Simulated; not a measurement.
# InBiAg2, a composed functional: a self-consistent calculation at fixed positions

Program: an electronic-structure code (development build), plane waves with its own PAW datasets. The cell is a known structure type with other elements put in, at an estimated volume, with no exact symmetry. It was generated, and needn't be a real material.

## Input

Lengths are in Å, energies in eV and positions fractional. Keys for the starting density, mixing and convergence are left out.

```yaml
crystal:
  lattice:
    - [0.05471306, 3.56820552, 3.51306983]
    - [3.58706703, 0.04674077, 3.52104313]
    - [3.62945615, 3.61856693, 0.00435165]
  atoms:
    - { symbol: In, position: [0.988952, 0.958265, 0.060388] }
    - { symbol: Bi, position: [0.381775, 0.567232, 0.55782] }
    - { symbol: Ag, position: [0.232595, 0.31912, 0.226255] }
    - { symbol: Ag, position: [0.712101, 0.762649, 0.809231] }
kpoints:
  mp_grid: { grid: [5, 5, 4], shift: [0.5, 0.5, 0.5] }
magnetization:
  spin_polarized: false
scf:
  occupations: { method: fermi_dirac }
  lower_state_search: "off"
hamiltonian:
  pseudopotentials: { kind: paw }
  xc: { exchange: b88, correlation: pbe }
basis:
  ecutwfc: 420
```

## Result

- Free energy: -33275.0783 eV per cell, -8318.7696 eV per atom (its zero depends on the PAW datasets)
- Energy extrapolated to zero smearing: -33275.0529 eV per cell
- Valence electrons: 66
- k-points at the start of the run: 50
- Spin: not polarised

Electrons near each atom are the smooth valence density's integral over a sphere (radii in Å: In 1.40, Bi 1.40, Ag 1.40). The spheres may overlap, only waves up to 11 Å⁻¹ are summed, and the values aren't ionic charges.

| Atom | Electrons |
|---|---|
| In 1 | 11.48 |
| Bi 2 | 12.89 |
| Ag 3 | 18.07 |
| Ag 4 | 18.04 |

Long-wave Fourier components of the smooth valence density, as its integral over the cell times exp(-iG·r), in electrons:

| h k l | d, Å | Re | Im |
|---|---|---|---|
| 1 1 1 | 4.145 | -1.48 | 0.10 |
| 0 0 1 | 4.138 | 6.85 | -0.69 |
| 0 1 0 | 4.074 | -5.44 | 7.98 |
| 1 0 0 | 4.062 | -0.10 | -6.59 |
| 0 1 1 | 3.580 | -11.0 | 2.50 |
| 1 0 1 | 3.569 | -10.7 | -0.90 |
| 1 1 0 | 3.515 | -10.2 | 7.97 |
| 1 1 2 | 2.563 | 32.1 | -11.6 |
| 1 2 1 | 2.513 | 31.1 | -10.9 |
| 0 1 -1 | 2.506 | 30.7 | 0.52 |
| 1 0 -1 | 2.504 | 28.2 | 14.1 |
| 2 1 1 | 2.503 | 32.7 | 3.70 |
| 1 -1 0 | 2.494 | 28.1 | 13.5 |
| 1 2 2 | 2.172 | 3.41 | 1.88 |

This state isn't known to be the ground state.
